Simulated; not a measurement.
# NiY, r2SCAN: a self-consistent calculation at fixed positions

Program: an electronic-structure code (development build), plane waves with its own PAW datasets. The cell is a known structure type with other elements put in, then strained and with its atoms displaced. It was generated, and needn't be a real material.

## Input

Lengths are in Å, energies in eV and positions fractional. Keys for the starting density, mixing and convergence are left out.

```yaml
crystal:
  lattice:
    - [3.174687, -0.09056, 0.068059]
    - [-0.09056, 3.288813, 0.015702]
    - [0.068059, 0.015702, 3.291382]
  atoms:
    - { symbol: Ni, position: [0.066505, 0.98982, 0.949227] }
    - { symbol: "Y", position: [0.48865, 0.545227, 0.443351] }
kpoints:
  mp_grid: { grid: [6, 6, 6], shift: [0.5, 0.0, 0.5] }
magnetization:
  spin_polarized: false
scf:
  occupations: { method: gaussian, width: 0.0362 }
  lower_state_search: "off"
hamiltonian:
  pseudopotentials: { kind: paw }
  xc: r2scan
basis:
  ecutwfc: 500
```

## Result

- Free energy: -9705.2798 eV per cell, -4852.6399 eV per atom (its zero depends on the PAW datasets)
- Energy extrapolated to zero smearing: -9705.2792 eV per cell
- Valence electrons: 29
- k-points at the start of the run: 108
- Spin: not polarised

Electrons near each atom are the smooth valence density's integral over a sphere (radii in Å: Ni 1.38, Y 1.40). The spheres may overlap, only waves up to 11 Å⁻¹ are summed, and the values aren't ionic charges.

| Atom | Electrons |
|---|---|
| Ni 1 | 17.79 |
| Y 2 | 9.16 |

Long-wave Fourier components of the smooth valence density, as its integral over the cell times exp(-iG·r), in electrons:

| h k l | d, Å | Re | Im |
|---|---|---|---|
| 0 0 1 | 3.289 | 8.10 | 2.45 |
| 0 1 0 | 3.285 | 8.68 | 2.57 |
| 1 0 0 | 3.169 | 7.25 | -6.12 |
| 1 -1 0 | 2.348 | 14.0 | -4.19 |
| 0 1 1 | 2.337 | 14.7 | 4.68 |
| 1 0 1 | 2.332 | 15.1 | 0.37 |
| 0 1 -1 | 2.311 | 14.3 | -5.13 |
| 1 0 -1 | 2.235 | 11.8 | -8.66 |
| 1 1 0 | 2.219 | 14.0 | -4.67 |
| 1 -1 1 | 1.932 | 7.91 | -3.41 |
| 1 -1 -1 | 1.890 | 4.32 | -7.11 |
| 1 1 1 | 1.872 | 7.34 | -0.70 |
| 1 1 -1 | 1.808 | 5.50 | -4.70 |
| 0 0 2 | 1.645 | 8.27 | 6.29 |

This state isn't known to be the ground state.
